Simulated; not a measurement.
# S8Pd2P2Na2, PBE: a self-consistent calculation at fixed positions

Program: an electronic-structure code (development build), plane waves with its own PAW datasets. The cell is a slab in vacuum. It was generated, and needn't be a real material.

## Input

Lengths are in Å, energies in eV and positions fractional. Keys for the starting density, mixing and convergence are left out.

```yaml
crystal:
  lattice:
    - [7.353585, 0.0, 0.0]
    - [-3.705111, -7.118999, 0.0]
    - [0.0, 0.0, 16.131193]
  atoms:
    - { symbol: S, position: [0.149489, 0.911653, 0.23314] }
    - { symbol: S, position: [0.238268, 0.650071, 0.04259] }
    - { symbol: S, position: [0.946957, 0.087012, 0.355399] }
    - { symbol: S, position: [0.608218, 0.817105, 0.156592] }
    - { symbol: S, position: [0.712281, 0.614023, 0.307672] }
    - { symbol: S, position: [0.382868, 0.34712, 0.12266] }
    - { symbol: S, position: [0.838618, 0.2483, 0.043436] }
    - { symbol: S, position: [0.165175, 0.499219, 0.222385] }
    - { symbol: Pd, position: [0.171942, 0.225368, 0.23686] }
    - { symbol: Pd, position: [0.547441, 0.947829, 0.044412] }
    - { symbol: P, position: [0.983415, 0.847467, 0.327494] }
    - { symbol: P, position: [0.346111, 0.570203, 0.143987] }
    - { symbol: Na, position: [0.84676, 0.595582, 0.13271] }
    - { symbol: Na, position: [0.481937, 0.834217, 0.328339] }
kpoints:
  mp_grid: { grid: [3, 3, 1], shift: [0.0, 0.5, 0.0] }
magnetization:
  spin_polarized: false
scf:
  occupations: { method: fermi_dirac }
  lower_state_search: "off"
hamiltonian:
  pseudopotentials: { kind: paw }
  xc: pbe
basis:
  ecutwfc: 420
```

## Result

- Free energy: -25647.7947 eV per cell, -1831.9853 eV per atom (its zero depends on the PAW datasets)
- Energy extrapolated to zero smearing: -25647.6350 eV per cell
- Valence electrons: 112
- k-points at the start of the run: 5
- Spin: not polarised

Electrons near each atom are the smooth valence density's integral over a sphere (radii in Å: S 1.32, Pd 1.40, P 1.39, Na 1.40). The spheres may overlap, only waves up to 11 Å⁻¹ are summed, and the values aren't ionic charges.

| Atom | Electrons |
|---|---|
| S 1 | 5.66 |
| S 2 | 5.44 |
| S 3 | 5.36 |
| S 4 | 5.55 |
| S 5 | 5.37 |
| S 6 | 5.57 |
| S 7 | 5.06 |
| S 8 | 6.01 |
| Pd 9 | 17.47 |
| Pd 10 | 17.27 |
| P 11 | 5.46 |
| P 12 | 6.48 |
| Na 13 | 8.17 |
| Na 14 | 8.14 |

Long-wave Fourier components of the smooth valence density, as the integral over the cell of the density times exp(-iG·r), in electrons:

| h k l | d, Å | Re | Im |
|---|---|---|---|
| 0 0 1 | 16.131 | 35.7 | -78.4 |
| 0 0 2 | 8.066 | -19.5 | -23.7 |
| 0 1 0 | 7.119 | 9.95 | 8.50 |
| 1 -1 0 | 6.544 | 3.47 | 23.6 |
| 1 0 0 | 6.523 | -4.90 | -9.19 |
| 0 1 1 | 6.513 | 3.36 | -0.33 |
| 0 1 -1 | 6.513 | -3.67 | 4.92 |
| 1 -1 1 | 6.064 | -5.48 | -5.65 |
| 1 -1 -1 | 6.064 | -29.7 | 26.9 |
| 1 0 1 | 6.047 | -26.7 | -3.41 |
| 1 0 -1 | 6.047 | -1.01 | 5.22 |
| 0 0 3 | 5.377 | 11.7 | -3.75 |
| 0 1 2 | 5.337 | 5.57 | 17.1 |
| 0 1 -2 | 5.337 | 8.68 | -4.37 |

This state isn't known to be the ground state.
